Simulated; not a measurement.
# SbMn2Ru3O6, a composed functional: a self-consistent calculation at fixed positions

Program: an electronic-structure code (development build), plane waves with its own PAW datasets. The cell is a known structure type with other elements put in, then strained and with its atoms displaced. It was generated, and needn't be a real material.

## Input

Lengths are in Å, energies in eV and positions fractional. Keys for the starting density, mixing and convergence are left out.

```yaml
crystal:
  lattice:
    - [2.568211, 4.512102, 0.074081]
    - [2.588073, -4.523599, 0.017048]
    - [1.655372, -0.036365, -4.923555]
  atoms:
    - { symbol: Sb, position: [0.987811, 0.977191, 0.994015] }
    - { symbol: Mn, position: [0.652118, 0.322653, 0.986388] }
    - { symbol: Mn, position: [0.340132, 0.650113, 0.011849] }
    - { symbol: Ru, position: [0.478539, 0.473339, 0.526712] }
    - { symbol: Ru, position: [0.840119, 0.174764, 0.492404] }
    - { symbol: Ru, position: [0.160179, 0.820159, 0.511898] }
    - { symbol: O, position: [0.63004, 0.932957, 0.208841] }
    - { symbol: O, position: [0.058262, 0.367184, 0.784378] }
    - { symbol: O, position: [0.372838, 0.068123, 0.774593] }
    - { symbol: O, position: [0.971444, 0.634804, 0.206875] }
    - { symbol: O, position: [0.76584, 0.767097, 0.801014] }
    - { symbol: O, position: [0.235704, 0.230681, 0.215018] }
kpoints:
  mp_grid: { grid: [4, 4, 4], shift: [0.5, 0.5, 0.0] }
magnetization:
  spin_polarized: false
scf:
  occupations: { method: gaussian, width: 0.1646 }
  lower_state_search: "off"
hamiltonian:
  pseudopotentials: { kind: paw }
  xc:
    exchange: { pbe: { weight: 1.0, kappa: 0.969, mu: 0.257 } }
    correlation: pbe
basis:
  ecutwfc: 420
```

## Result

- Free energy: -35476.1947 eV per cell, -2956.3496 eV per atom (its zero depends on the PAW datasets)
- Energy extrapolated to zero smearing: -35476.0542 eV per cell
- Valence electrons: 129
- k-points at the start of the run: 32
- Spin: not polarised

Electrons near each atom are the smooth valence density's integral over a sphere (radii in Å: Sb 1.40, Mn 1.40, Ru 1.40, O 0.95). The spheres may overlap, only waves up to 11 Å⁻¹ are summed, and the values aren't ionic charges.

| Atom | Electrons |
|---|---|
| Sb 1 | 15.17 |
| Mn 2 | 14.95 |
| Mn 3 | 15.09 |
| Ru 4 | 15.25 |
| Ru 5 | 15.26 |
| Ru 6 | 15.31 |
| O 7 | 5.83 |
| O 8 | 5.83 |
| O 9 | 5.87 |
| O 10 | 5.85 |
| O 11 | 6.00 |
| O 12 | 5.80 |

Long-wave Fourier components of the smooth valence density, as its integral over the cell times exp(-iG·r), in electrons:

| h k l | d, Å | Re | Im |
|---|---|---|---|
| 0 0 1 | 4.952 | 6.01 | 3.16 |
| 1 -1 0 | 4.518 | 2.55 | 0.00 |
| 0 1 0 | 4.319 | 0.65 | -1.36 |
| 1 0 0 | 4.318 | 2.02 | -2.01 |
| 0 1 1 | 3.807 | 2.05 | 1.66 |
| 1 0 1 | 3.774 | -2.77 | 0.95 |
| 1 -1 -1 | 3.359 | -1.51 | -1.92 |
| 1 -1 1 | 3.316 | 4.66 | 2.70 |
| 1 0 -1 | 2.903 | -2.52 | 3.66 |
| 0 1 -1 | 2.889 | -2.67 | 3.69 |
| 1 -2 0 | 2.568 | 0.29 | -1.91 |
| 2 -1 0 | 2.568 | -2.83 | -0.89 |
| 1 1 1 | 2.526 | 1.60 | 3.03 |
| 0 0 2 | 2.476 | 28.8 | -2.77 |

This state isn't known to be the ground state.
